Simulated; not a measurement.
# Ce12Ru4, r2SCAN: a self-consistent calculation at fixed positions

Program: an electronic-structure code (development build), plane waves with its own PAW datasets. The cell matches entry 1527906 of the Crystallography Open Database, at 1.000 times its volume per atom.

## Input

Lengths are in Å, energies in eV and positions fractional. Keys for the starting density, mixing and convergence are left out.

```yaml
crystal:
  lattice:
    - [7.242, 0.0, 0.0]
    - [0.0, 9.863, 0.0]
    - [0.0, 0.0, 6.419]
  atoms:
    - { symbol: Ce, position: [0.1728, 0.0651, 0.6683] }
    - { symbol: Ce, position: [0.3272, 0.9349, 0.1683] }
    - { symbol: Ce, position: [0.6728, 0.4349, 0.8317] }
    - { symbol: Ce, position: [0.8272, 0.5651, 0.3317] }
    - { symbol: Ce, position: [0.8272, 0.9349, 0.3317] }
    - { symbol: Ce, position: [0.6728, 0.0651, 0.8317] }
    - { symbol: Ce, position: [0.3272, 0.5651, 0.1683] }
    - { symbol: Ce, position: [0.1728, 0.4349, 0.6683] }
    - { symbol: Ce, position: [0.0468, 0.25, 0.148] }
    - { symbol: Ce, position: [0.4532, 0.75, 0.648] }
    - { symbol: Ce, position: [0.5468, 0.25, 0.352] }
    - { symbol: Ce, position: [0.9532, 0.75, 0.852] }
    - { symbol: Ru, position: [0.3696, 0.25, 0.9668] }
    - { symbol: Ru, position: [0.1304, 0.75, 0.4668] }
    - { symbol: Ru, position: [0.8696, 0.25, 0.5332] }
    - { symbol: Ru, position: [0.6304, 0.75, 0.0332] }
kpoints:
  mp_grid: { grid: [3, 2, 3], shift: [0.5, 0.0, 0.0] }
magnetization:
  spin_polarized: false
scf:
  occupations: { method: cold, width: 0.1425 }
  lower_state_search: standard
hamiltonian:
  pseudopotentials: { kind: paw }
  xc: r2scan
basis:
  ecutwfc: 500
```

## Result

- Free energy: -102640.6998 eV per cell, -6415.0437 eV per atom (its zero depends on the PAW datasets)
- Energy extrapolated to zero smearing: -102640.6669 eV per cell
- Valence electrons: 208
- k-points at the start of the run: 8
- Spin: not polarised

Electrons near each atom are the smooth valence density's integral over a sphere (radii in Å: Ce 1.40, Ru 1.40). The spheres may overlap, only waves up to 11 Å⁻¹ are summed, and the values aren't ionic charges.

| Atom | Electrons |
|---|---|
| Ce 1 | 9.35 |
| Ce 2 | 9.35 |
| Ce 3 | 9.35 |
| Ce 4 | 9.35 |
| Ce 5 | 9.35 |
| Ce 6 | 9.35 |
| Ce 7 | 9.35 |
| Ce 8 | 9.35 |
| Ce 9 | 9.46 |
| Ce 10 | 9.46 |
| Ce 11 | 9.46 |
| Ce 12 | 9.46 |
| Ru 13 | 15.29 |
| Ru 14 | 15.29 |
| Ru 15 | 15.29 |
| Ru 16 | 15.29 |

Long-wave Fourier components of the smooth valence density, as its integral over the cell times exp(-iG·r), in electrons:

| h k l | d, Å | Re | Im |
|---|---|---|---|
| 0 1 1 | 5.380 | 7.43 | 0.00 |
| 0 1 -1 | 5.380 | -7.43 | 0.00 |
| 0 2 0 | 4.931 | -41.0 | 0.00 |
| 1 0 1 | 4.804 | -31.5 | 0.00 |
| 1 0 -1 | 4.804 | -31.5 | 0.00 |
| 1 1 1 | 4.319 | -30.8 | 0.00 |
| 1 1 -1 | 4.319 | -30.8 | 0.00 |
| 1 -1 1 | 4.319 | 30.8 | 0.00 |
| 1 -1 -1 | 4.319 | 30.8 | 0.00 |
| 2 0 0 | 3.621 | -10.1 | 0.00 |
| 1 2 1 | 3.441 | 9.38 | 0.00 |
| 1 2 -1 | 3.441 | 9.38 | 0.00 |
| 1 -2 1 | 3.441 | 9.38 | 0.00 |
| 1 -2 -1 | 3.441 | 9.38 | 0.00 |

This state isn't known to be the ground state.
